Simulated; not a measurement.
# Ta2Zn4, HSE06: a self-consistent calculation at fixed positions

Program: an electronic-structure code (development build), plane waves with its own PAW datasets. The cell is a known structure type with other elements put in, at an estimated volume. It was generated, and needn't be a real material.

## Input

Lengths are in Å, energies in eV and positions fractional. Keys for the starting density, mixing and convergence are left out.

```yaml
crystal:
  lattice:
    - [0.0, 3.674097, 3.674097]
    - [3.674097, 0.0, 3.674097]
    - [3.674097, 3.674097, 0.0]
  atoms:
    - { symbol: Ta, position: [0.0, 0.0, 0.0] }
    - { symbol: Ta, position: [0.25, 0.25, 0.25] }
    - { symbol: Zn, position: [0.625, 0.625, 0.625] }
    - { symbol: Zn, position: [0.125, 0.625, 0.625] }
    - { symbol: Zn, position: [0.625, 0.625, 0.125] }
    - { symbol: Zn, position: [0.625, 0.125, 0.625] }
kpoints:
  mp_grid: { grid: [3, 3, 3], shift: [0, 0, 0] }
magnetization:
  spin_polarized: false
scf:
  occupations: { method: fermi_dirac }
hamiltonian:
  pseudopotentials: { kind: paw }
  xc: hse06
basis:
  ecutwfc: 420
```

## Result

The hybrid ran on the mesh above. Its free energy and density were then corrected to a 4×4×4 mesh, by adding the change that a PBE run showed between the two meshes.

- Free energy: -33141.4188 eV per cell, -5523.5698 eV per atom (its zero depends on the PAW datasets)
- Valence electrons: 74
- k-points at the start of the run: 4
- Spin: not polarised

Electrons near each atom are the smooth valence density's integral over a sphere (radii in Å: Ta 1.40, Zn 1.40). The spheres may overlap, only waves up to 11 Å⁻¹ are summed, and the values aren't ionic charges.

| Atom | Electrons |
|---|---|
| Ta 1 | 10.87 |
| Ta 2 | 10.87 |
| Zn 3 | 11.48 |
| Zn 4 | 11.48 |
| Zn 5 | 11.48 |
| Zn 6 | 11.48 |

Long-wave Fourier components of the smooth valence density, as its integral over the cell times exp(-iG·r), in electrons:

| h k l | d, Å | Re | Im |
|---|---|---|---|
| 0 0 1 | 4.242 | -4.97 | 4.97 |
| 0 1 0 | 4.242 | -4.97 | 4.97 |
| 1 0 0 | 4.242 | -4.97 | 4.97 |
| 1 1 1 | 4.242 | -4.97 | -4.97 |
| 0 1 -1 | 2.598 | 10.5 | 0.00 |
| 1 0 -1 | 2.598 | 10.5 | 0.00 |
| 1 1 2 | 2.598 | 10.5 | 0.00 |
| 1 2 1 | 2.598 | 10.5 | 0.00 |
| 1 -1 0 | 2.598 | 10.5 | 0.00 |
| 2 1 1 | 2.598 | 10.5 | 0.00 |
| 0 1 2 | 2.216 | 13.9 | 13.9 |
| 0 2 1 | 2.216 | 13.9 | 13.9 |
| 1 0 2 | 2.216 | 13.9 | 13.9 |
| 1 1 -1 | 2.216 | 13.9 | -13.9 |

This state isn't known to be the ground state.
